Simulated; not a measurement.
# Ni4As8, r2SCAN: a self-consistent calculation at fixed positions

Program: an electronic-structure code (development build), plane waves with its own PAW datasets. The cell is strained, with displaced atoms. It was generated, and needn't be a real material.

## Input

Lengths are in Å, energies in eV and positions fractional. Keys for the starting density, mixing and convergence are left out.

```yaml
crystal:
  lattice:
    - [5.668286, -0.073536, 0.011445]
    - [-0.073536, 5.646896, 0.097383]
    - [0.011445, 0.097383, 5.756085]
  atoms:
    - { symbol: Ni, position: [0.014307, 0.003371, 0.007311] }
    - { symbol: Ni, position: [0.51405, 0.018437, 0.507277] }
    - { symbol: Ni, position: [0.550366, 0.493103, 0.010536] }
    - { symbol: Ni, position: [0.980084, 0.480656, 0.47521] }
    - { symbol: As, position: [0.370853, 0.38799, 0.366717] }
    - { symbol: As, position: [0.122421, 0.592706, 0.873484] }
    - { symbol: As, position: [0.86979, 0.120058, 0.615582] }
    - { symbol: As, position: [0.61501, 0.874291, 0.137323] }
    - { symbol: As, position: [0.588837, 0.620766, 0.630084] }
    - { symbol: As, position: [0.86941, 0.378712, 0.079649] }
    - { symbol: As, position: [0.106596, 0.856997, 0.333613] }
    - { symbol: As, position: [0.380264, 0.089424, 0.86422] }
kpoints:
  mp_grid: { grid: [3, 3, 3], shift: [0.0, 0.0, 0.0] }
magnetization:
  spin_polarized: false
scf:
  occupations: { method: tetrahedron }
  lower_state_search: "off"
hamiltonian:
  pseudopotentials: { kind: paw }
  xc: r2scan
basis:
  ecutwfc: 500
```

## Result

- Free energy: -62297.8172 eV per cell, -5191.4848 eV per atom (its zero depends on the PAW datasets)
- Valence electrons: 192
- k-points at the start of the run: 14
- Spin: not polarised

Electrons near each atom are the smooth valence density's integral over a sphere (radii in Å: Ni 1.38, As 1.40). The spheres may overlap, only waves up to 11 Å⁻¹ are summed, and the values aren't ionic charges.

| Atom | Electrons |
|---|---|
| Ni 1 | 18.30 |
| Ni 2 | 18.25 |
| Ni 3 | 18.53 |
| Ni 4 | 18.06 |
| As 5 | 14.27 |
| As 6 | 14.29 |
| As 7 | 14.34 |
| As 8 | 14.26 |
| As 9 | 14.26 |
| As 10 | 14.88 |
| As 11 | 14.33 |
| As 12 | 14.32 |

Long-wave Fourier components of the smooth valence density, as the integral over the cell of the density times exp(-iG·r), in electrons:

| h k l | d, Å | Re | Im |
|---|---|---|---|
| 0 0 1 | 5.753 | 3.84 | -3.51 |
| 1 0 0 | 5.667 | -1.22 | 6.24 |
| 0 1 0 | 5.643 | -1.87 | -2.69 |
| 0 1 1 | 4.099 | 3.20 | 3.74 |
| 1 -1 0 | 4.052 | -4.74 | -1.48 |
| 1 0 1 | 4.047 | 3.63 | -3.84 |
| 1 0 -1 | 4.028 | 4.58 | 4.70 |
| 0 1 -1 | 3.962 | -4.77 | 0.85 |
| 1 1 0 | 3.947 | 1.23 | -5.95 |
| 1 -1 -1 | 3.346 | 26.0 | -5.25 |
| 1 1 1 | 3.297 | 29.1 | -12.5 |
| 1 -1 1 | 3.280 | 19.5 | -13.6 |
| 1 1 -1 | 3.214 | 20.2 | -8.42 |
| 0 0 2 | 2.877 | 49.6 | 0.13 |

This state isn't known to be the ground state. Spin polarisation was switched off, and a magnetic state may lie much lower.
